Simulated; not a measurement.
# Pt3RuO6, r2SCAN: a self-consistent calculation at fixed positions

Program: an electronic-structure code (development build), plane waves with its own PAW datasets. The cell is a known structure type with other elements put in, then strained and with its atoms displaced. It was generated, and needn't be a real material.

## Input

Lengths are in Å, energies in eV and positions fractional. Keys for the starting density, mixing and convergence are left out.

```yaml
crystal:
  lattice:
    - [-0.012904, 3.61784, 3.589248]
    - [3.619188, -0.015866, 3.592211]
    - [3.615875, 3.61749, -0.012553]
  atoms:
    - { symbol: Pt, position: [0.235135, 0.220503, 0.277155] }
    - { symbol: Pt, position: [0.747441, 0.7871, 0.771437] }
    - { symbol: Ru, position: [0.484578, 0.515404, 0.507972] }
    - { symbol: Pt, position: [0.014504, 0.983718, 0.993454] }
    - { symbol: O, position: [0.739063, 0.233475, 0.259156] }
    - { symbol: O, position: [0.24299, 0.758499, 0.247655] }
    - { symbol: O, position: [0.218613, 0.76784, 0.785544] }
    - { symbol: O, position: [0.760602, 0.253016, 0.767981] }
    - { symbol: O, position: [0.239475, 0.255453, 0.734976] }
    - { symbol: O, position: [0.789319, 0.73496, 0.258987] }
kpoints:
  mp_grid: { grid: [4, 4, 4], shift: [0.5, 0.5, 0.0] }
magnetization:
  spin_polarized: false
scf:
  occupations: { method: fermi_dirac }
  lower_state_search: "off"
hamiltonian:
  pseudopotentials: { kind: paw }
  xc: r2scan
basis:
  ecutwfc: 500
```

## Result

- Free energy: -46885.7365 eV per cell, -4688.5737 eV per atom (its zero depends on the PAW datasets)
- Energy extrapolated to zero smearing: -46885.5759 eV per cell
- Valence electrons: 106
- k-points at the start of the run: 32
- Spin: not polarised

Electrons near each atom are the smooth valence density's integral over a sphere (radii in Å: Pt 1.40, Ru 1.40, O 0.95). The spheres may overlap, only waves up to 11 Å⁻¹ are summed, and the values aren't ionic charges.

| Atom | Electrons |
|---|---|
| Pt 1 | 16.75 |
| Pt 2 | 16.77 |
| Ru 3 | 16.61 |
| Pt 4 | 20.87 |
| O 5 | 5.83 |
| O 6 | 6.01 |
| O 7 | 6.37 |
| O 8 | 5.95 |
| O 9 | 5.97 |
| O 10 | 6.02 |

Long-wave Fourier components of the smooth valence density, as its integral over the cell times exp(-iG·r), in electrons:

| h k l | d, Å | Re | Im |
|---|---|---|---|
| 0 1 0 | 4.183 | 7.67 | 2.31 |
| 1 0 0 | 4.179 | 5.25 | -2.32 |
| 0 0 1 | 4.178 | 1.62 | 1.02 |
| 1 1 1 | 4.159 | -0.74 | 1.82 |
| 1 0 1 | 3.626 | 7.56 | 2.20 |
| 0 1 1 | 3.624 | 8.49 | 5.48 |
| 1 1 0 | 3.597 | 8.33 | 0.76 |
| 1 -1 0 | 2.569 | 27.1 | -0.93 |
| 0 1 -1 | 2.559 | 27.1 | 3.35 |
| 1 1 2 | 2.557 | 26.7 | -2.76 |
| 1 0 -1 | 2.556 | 27.5 | 2.86 |
| 1 2 1 | 2.550 | 25.6 | -3.07 |
| 2 1 1 | 2.548 | 27.4 | 1.64 |
| 1 -1 1 | 2.189 | -4.39 | -1.64 |

This state isn't known to be the ground state.
